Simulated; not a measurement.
# Au5Ta3, r2SCAN: a self-consistent calculation at fixed positions

Program: an electronic-structure code (development build), plane waves with its own PAW datasets. The cell is a known structure type with other elements put in, at an estimated volume. It was generated, and needn't be a real material.

## Input

Lengths are in Å, energies in eV and positions fractional. Keys for the starting density, mixing and convergence are left out.

```yaml
crystal:
  lattice:
    - [6.848491, 0.0, 0.0]
    - [-3.424246, 5.930972, 0.0]
    - [0.0, 0.0, 3.735105]
  atoms:
    - { symbol: Au, position: [0.35, 0.0, 0.5] }
    - { symbol: Au, position: [0.65, 0.65, 0.5] }
    - { symbol: Au, position: [0.0, 0.35, 0.5] }
    - { symbol: Au, position: [0.3333, 0.6667, 0.0] }
    - { symbol: Au, position: [0.6667, 0.3333, 0.0] }
    - { symbol: Ta, position: [0.78, 0.0, 0.0] }
    - { symbol: Ta, position: [0.22, 0.22, 0.0] }
    - { symbol: Ta, position: [0.0, 0.78, 0.0] }
kpoints:
  mp_grid: { grid: [3, 3, 5], shift: [0.0, 0.0, 0.5] }
magnetization:
  spin_polarized: false
scf:
  occupations: { method: fermi_dirac, width: 0.1277 }
  lower_state_search: "off"
hamiltonian:
  pseudopotentials: { kind: paw }
  xc: r2scan
basis:
  ecutwfc: 500
```

## Result

- Free energy: -95648.8375 eV per cell, -11956.1047 eV per atom (its zero depends on the PAW datasets)
- Energy extrapolated to zero smearing: -95648.6728 eV per cell
- Valence electrons: 134
- k-points at the start of the run: 12
- Spin: not polarised

Electrons near each atom are the smooth valence density's integral over a sphere (radii in Å: Au 1.40, Ta 1.40). The spheres may overlap, only waves up to 11 Å⁻¹ are summed, and the values aren't ionic charges.

| Atom | Electrons |
|---|---|
| Au 1 | 17.98 |
| Au 2 | 17.98 |
| Au 3 | 17.98 |
| Au 4 | 18.01 |
| Au 5 | 18.01 |
| Ta 6 | 11.29 |
| Ta 7 | 11.29 |
| Ta 8 | 11.29 |

Long-wave Fourier components of the smooth valence density, as its integral over the cell times exp(-iG·r), in electrons:

| h k l | d, Å | Re | Im |
|---|---|---|---|
| 0 1 0 | 5.931 | -4.76 | 0.00 |
| 1 0 0 | 5.931 | -4.76 | 0.00 |
| 1 -1 0 | 5.931 | -4.78 | 0.00 |
| 0 0 1 | 3.735 | 10.9 | 0.00 |
| 1 1 0 | 3.424 | 2.85 | -21.6 |
| 1 -2 0 | 3.424 | 2.85 | -21.6 |
| 2 -1 0 | 3.424 | 2.85 | 21.6 |
| 0 1 1 | 3.161 | -0.42 | 0.00 |
| 0 1 -1 | 3.161 | -0.42 | 0.00 |
| 1 0 1 | 3.161 | -0.42 | 0.00 |
| 1 0 -1 | 3.161 | -0.42 | 0.00 |
| 1 -1 1 | 3.161 | -0.43 | 0.00 |
| 1 -1 -1 | 3.161 | -0.43 | 0.00 |
| 0 2 0 | 2.966 | -12.6 | 0.00 |

This state isn't known to be the ground state.
